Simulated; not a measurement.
# Bi2Cl4Cu2S2, PBE with spin-orbit coupling: a self-consistent calculation at fixed positions

Program: an electronic-structure code (development build), plane waves with its own PAW datasets. The cell is strained, with displaced atoms. It was generated, and needn't be a real material.

## Input

Lengths are in Å, energies in eV and positions fractional. Keys for the starting density, mixing and convergence are left out.

```yaml
crystal:
  lattice:
    - [3.912761, 0.02568, -0.01292]
    - [1.915017, -6.345984, 0.009808]
    - [0.027985, 0.021876, -8.393861]
  atoms:
    - { symbol: Bi, position: [0.311727, 0.420349, 0.74208] }
    - { symbol: Bi, position: [0.828752, 0.572309, 0.241796] }
    - { symbol: Cl, position: [0.350917, 0.257554, 0.417692] }
    - { symbol: Cl, position: [0.662175, 0.692023, 0.930387] }
    - { symbol: Cl, position: [0.645377, 0.725926, 0.549222] }
    - { symbol: Cl, position: [0.324567, 0.306753, 0.073746] }
    - { symbol: Cu, position: [0.056349, 0.973829, 0.507331] }
    - { symbol: Cu, position: [0.052944, 0.033802, 0.022753] }
    - { symbol: S, position: [0.937855, 0.075057, 0.735997] }
    - { symbol: S, position: [0.100227, 0.859088, 0.254557] }
kpoints:
  mp_grid: { grid: [5, 3, 2], shift: [0.0, 0.0, 0.0] }
magnetization:
  noncollinear: true
  spin_orbit: true
scf:
  occupations: { method: gaussian, width: 0.0138 }
hamiltonian:
  pseudopotentials: { kind: paw_fr }
  xc: pbe
basis:
  ecutwfc: 420
```

## Result

- Free energy: -44253.7694 eV per cell, -4425.3769 eV per atom (its zero depends on the PAW datasets)
- Energy extrapolated to zero smearing: -44253.7694 eV per cell
- Valence electrons: 108
- k-points at the start of the run: 16
- Spin: spinor wavefunctions, with every site's spin moment under 0.01 μB

Electrons near each atom are the smooth valence density's integral over a sphere (radii in Å: Bi 1.40, Cl 1.28, Cu 1.40, S 1.32). The spheres may overlap, only waves up to 11 Å⁻¹ are summed, and the values aren't ionic charges.

| Atom | Electrons |
|---|---|
| Bi 1 | 12.56 |
| Bi 2 | 12.77 |
| Cl 3 | 6.21 |
| Cl 4 | 6.19 |
| Cl 5 | 6.24 |
| Cl 6 | 6.28 |
| Cu 7 | 18.84 |
| Cu 8 | 18.40 |
| S 9 | 5.41 |
| S 10 | 5.49 |

Long-wave Fourier components of the smooth valence density, as its integral over the cell times exp(-iG·r), in electrons:

| h k l | d, Å | Re | Im |
|---|---|---|---|
| 0 0 1 | 8.394 | -0.93 | -3.13 |
| 0 1 0 | 6.358 | 14.8 | 0.18 |
| 0 1 -1 | 5.081 | -9.82 | -5.75 |
| 0 1 1 | 5.056 | 3.34 | -6.29 |
| 0 0 2 | 4.197 | 16.2 | -7.42 |
| 1 0 0 | 3.753 | 27.1 | -12.0 |
| 1 1 0 | 3.726 | 14.8 | -7.38 |
| 0 1 -2 | 3.511 | 39.5 | 4.38 |
| 0 1 2 | 3.494 | 37.0 | -4.15 |
| 1 0 1 | 3.436 | 7.68 | -7.47 |
| 1 0 -1 | 3.416 | -5.75 | 8.99 |
| 1 1 1 | 3.412 | -11.0 | 0.54 |
| 1 1 -1 | 3.399 | 6.91 | -11.3 |
| 0 2 0 | 3.179 | 25.3 | -1.24 |

This state isn't known to be the ground state.
